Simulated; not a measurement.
# Zn5Eu, PBE: a self-consistent calculation at fixed positions

Program: an electronic-structure code (development build), plane waves with its own PAW datasets. The cell is strained, with displaced atoms. It was generated, and needn't be a real material.

## Input

Lengths are in Å, energies in eV and positions fractional. Keys for the starting density, mixing and convergence are left out.

```yaml
crystal:
  lattice:
    - [2.71549, 4.754852, -0.037302]
    - [-2.705694, 4.749196, -0.015121]
    - [-0.017608, -0.024026, 4.265959]
  atoms:
    - { symbol: Zn, position: [0.315609, 0.325682, 0.972269] }
    - { symbol: Zn, position: [0.661959, 0.728257, 0.991027] }
    - { symbol: Eu, position: [0.971112, 0.019945, 0.957457] }
    - { symbol: Zn, position: [0.514906, 0.512204, 0.503757] }
    - { symbol: Zn, position: [0.5032, 0.012675, 0.523098] }
    - { symbol: Zn, position: [0.032967, 0.51301, 0.482857] }
kpoints:
  mp_grid: { grid: [4, 4, 4], shift: [0.5, 0.5, 0.0] }
magnetization:
  spin_polarized: false
scf:
  occupations: { method: fermi_dirac }
hamiltonian:
  pseudopotentials: { kind: paw }
  xc: pbe
basis:
  ecutwfc: 420
```

## Result

- Free energy: -25356.2305 eV per cell, -4226.0384 eV per atom (its zero depends on the PAW datasets)
- Energy extrapolated to zero smearing: -25355.7871 eV per cell
- Valence electrons: 77
- k-points at the start of the run: 32
- Spin: not polarised

Electrons near each atom are the smooth valence density's integral over a sphere (radii in Å: Zn 1.40, Eu 1.40). The spheres may overlap, only waves up to 11 Å⁻¹ are summed, and the values aren't ionic charges.

| Atom | Electrons |
|---|---|
| Zn 1 | 11.41 |
| Zn 2 | 11.35 |
| Eu 3 | 14.73 |
| Zn 4 | 11.22 |
| Zn 5 | 11.45 |
| Zn 6 | 11.35 |

Long-wave Fourier components of the smooth valence density, as its integral over the cell times exp(-iG·r), in electrons:

| h k l | d, Å | Re | Im |
|---|---|---|---|
| 1 1 0 | 4.752 | -11.2 | 4.38 |
| 1 0 0 | 4.713 | -7.02 | 0.76 |
| 0 1 0 | 4.705 | -3.32 | 0.22 |
| 0 0 1 | 4.266 | 1.98 | 6.15 |
| 1 1 -1 | 3.192 | 6.75 | -1.34 |
| 1 0 -1 | 3.183 | 10.1 | 2.74 |
| 0 1 1 | 3.163 | 14.5 | 2.97 |
| 0 1 -1 | 3.158 | 11.8 | -4.76 |
| 1 1 1 | 3.157 | 4.99 | 1.00 |
| 1 0 1 | 3.143 | 10.5 | 1.45 |
| 2 1 0 | 2.737 | 16.9 | 6.58 |
| 1 2 0 | 2.733 | 14.2 | -3.87 |
| 1 -1 0 | 2.711 | 15.6 | 6.76 |
| 2 2 0 | 2.376 | 27.4 | -6.98 |

This state isn't known to be the ground state.
